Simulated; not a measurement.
# Li2S2Rb2, revPBE0: a self-consistent calculation at fixed positions

Program: an electronic-structure code (development build), plane waves with its own PAW datasets. The cell is strained, with displaced atoms. It was generated, and needn't be a real material.

## Input

Lengths are in Å, energies in eV and positions fractional. Keys for the starting density, mixing and convergence are left out.

```yaml
crystal:
  lattice:
    - [4.485283, -0.002915, -0.005723]
    - [-0.002915, 4.427269, -0.023316]
    - [-0.009385, -0.038237, 7.339889]
  atoms:
    - { symbol: Li, position: [0.00547, 0.969768, 0.992381] }
    - { symbol: Li, position: [0.5198, 0.510563, 0.010082] }
    - { symbol: S, position: [0.992732, 0.534327, 0.189412] }
    - { symbol: S, position: [0.49844, 0.979313, 0.836993] }
    - { symbol: Rb, position: [0.004782, 0.540472, 0.641711] }
    - { symbol: Rb, position: [0.497501, 0.972864, 0.347171] }
kpoints:
  mp_grid: { grid: [2, 2, 1], shift: [0, 0, 0] }
magnetization:
  spin_polarized: false
scf:
  occupations: { method: cold, width: 0.0352 }
hamiltonian:
  pseudopotentials: { kind: paw }
  xc: revpbe0
basis:
  ecutwfc: 420
```

## Result

The hybrid ran on the mesh above. Its free energy and density were then corrected to a 4×4×3 mesh, by adding the change that a revPBE run showed between the two meshes.

- Free energy: -8773.5523 eV per cell, -1462.2587 eV per atom (its zero depends on the PAW datasets)
- Valence electrons: 36
- k-points at the start of the run: 4
- Spin: not polarised

Electrons near each atom are the smooth valence density's integral over a sphere (radii in Å: Li 1.40, S 1.32, Rb 1.40). The spheres may overlap, only waves up to 11 Å⁻¹ are summed, and the values aren't ionic charges.

| Atom | Electrons |
|---|---|
| Li 1 | 2.75 |
| Li 2 | 2.73 |
| S 3 | 5.35 |
| S 4 | 5.34 |
| Rb 5 | 7.49 |
| Rb 6 | 7.50 |

Long-wave Fourier components of the smooth valence density, as the integral over the cell of the density times exp(-iG·r), in electrons:

| h k l | d, Å | Re | Im |
|---|---|---|---|
| 0 0 1 | 7.340 | 1.07 | -0.79 |
| 1 0 0 | 4.485 | 0.01 | 0.09 |
| 0 1 0 | 4.427 | 0.14 | 4.65 |
| 1 0 -1 | 3.832 | -1.13 | -1.52 |
| 1 0 1 | 3.823 | -0.57 | 2.29 |
| 0 1 -1 | 3.809 | 0.76 | 1.12 |
| 0 1 1 | 3.773 | 0.80 | -1.67 |
| 0 0 2 | 3.670 | -3.27 | 0.49 |
| 1 -1 0 | 3.153 | -10.8 | -1.26 |
| 1 1 0 | 3.149 | -10.8 | 0.45 |
| 1 1 -1 | 2.903 | 6.90 | -0.75 |
| 1 -1 1 | 2.903 | 6.49 | -0.09 |
| 1 -1 -1 | 2.891 | 5.87 | -0.68 |
| 1 1 1 | 2.884 | 5.31 | 0.00 |

This state isn't known to be the ground state.
